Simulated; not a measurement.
# Zn6Ge3La2, a composed functional: a self-consistent calculation at fixed positions

Program: an electronic-structure code (development build), plane waves with its own PAW datasets. The cell is a slab in vacuum. It was generated, and needn't be a real material.

## Input

Lengths are in Å, energies in eV and positions fractional. Keys for the starting density, mixing and convergence are left out.

```yaml
crystal:
  lattice:
    - [7.754601, 0.0, 0.0]
    - [-0.153837, -4.147956, 0.0]
    - [0.0, 0.0, 13.582897]
  atoms:
    - { symbol: Zn, position: [0.754127, 0.082761, 0.429866] }
    - { symbol: Zn, position: [0.473081, 0.055813, 0.340438] }
    - { symbol: Zn, position: [0.952121, 0.995145, 0.041093] }
    - { symbol: Ge, position: [0.958691, 0.586917, 0.430156] }
    - { symbol: Ge, position: [0.358414, 0.576497, 0.258644] }
    - { symbol: Ge, position: [0.873787, 0.509843, 0.132177] }
    - { symbol: La, position: [0.068138, 0.056015, 0.260607] }
    - { symbol: La, position: [0.557323, 0.0226, 0.112822] }
    - { symbol: Zn, position: [0.283018, 0.577757, 0.429917] }
    - { symbol: Zn, position: [0.197421, 0.492748, 0.090004] }
    - { symbol: Zn, position: [0.714424, 0.575489, 0.292478] }
kpoints:
  mp_grid: { grid: [3, 4, 1], shift: [0.0, 0.0, 0.0] }
magnetization:
  spin_polarized: false
scf:
  occupations: { method: fermi_dirac }
  lower_state_search: "off"
hamiltonian:
  pseudopotentials: { kind: paw }
  xc: { exchange: rpw86, correlation: vwn5 }
basis:
  ecutwfc: 420
```

## Result

- Free energy: -46125.1058 eV per cell, -4193.1914 eV per atom (its zero depends on the PAW datasets)
- Energy extrapolated to zero smearing: -46125.0112 eV per cell
- Valence electrons: 136
- k-points at the start of the run: 7
- Spin: not polarised

Electrons near each atom are the smooth valence density's integral over a sphere (radii in Å: Zn 1.40, Ge 1.40, La 1.40). The spheres may overlap, only waves up to 11 Å⁻¹ are summed, and the values aren't ionic charges.

| Atom | Electrons |
|---|---|
| Zn 1 | 11.21 |
| Zn 2 | 11.41 |
| Zn 3 | 11.24 |
| Ge 4 | 12.96 |
| Ge 5 | 13.26 |
| Ge 6 | 13.21 |
| La 7 | 8.32 |
| La 8 | 8.21 |
| Zn 9 | 11.21 |
| Zn 10 | 11.24 |
| Zn 11 | 11.29 |

Long-wave Fourier components of the smooth valence density, as its integral over the cell times exp(-iG·r), in electrons:

| h k l | d, Å | Re | Im |
|---|---|---|---|
| 0 0 1 | 13.583 | -6.22 | -87.2 |
| 1 0 0 | 7.749 | 12.3 | 3.91 |
| 0 0 2 | 6.791 | 1.07 | 8.12 |
| 1 0 1 | 6.731 | 11.0 | -0.14 |
| 1 0 -1 | 6.731 | 9.43 | -2.82 |
| 1 0 2 | 5.107 | 21.0 | -7.87 |
| 1 0 -2 | 5.107 | 22.8 | 17.1 |
| 0 0 3 | 4.528 | 5.49 | -36.8 |
| 0 1 0 | 4.148 | -19.0 | 9.54 |
| 0 1 1 | 3.967 | 10.9 | 11.5 |
| 0 1 -1 | 3.967 | -2.57 | -21.0 |
| 1 0 3 | 3.909 | -3.56 | -22.0 |
| 1 0 -3 | 3.909 | -17.0 | 18.4 |
| 2 0 0 | 3.875 | -2.49 | 22.2 |

This state isn't known to be the ground state.
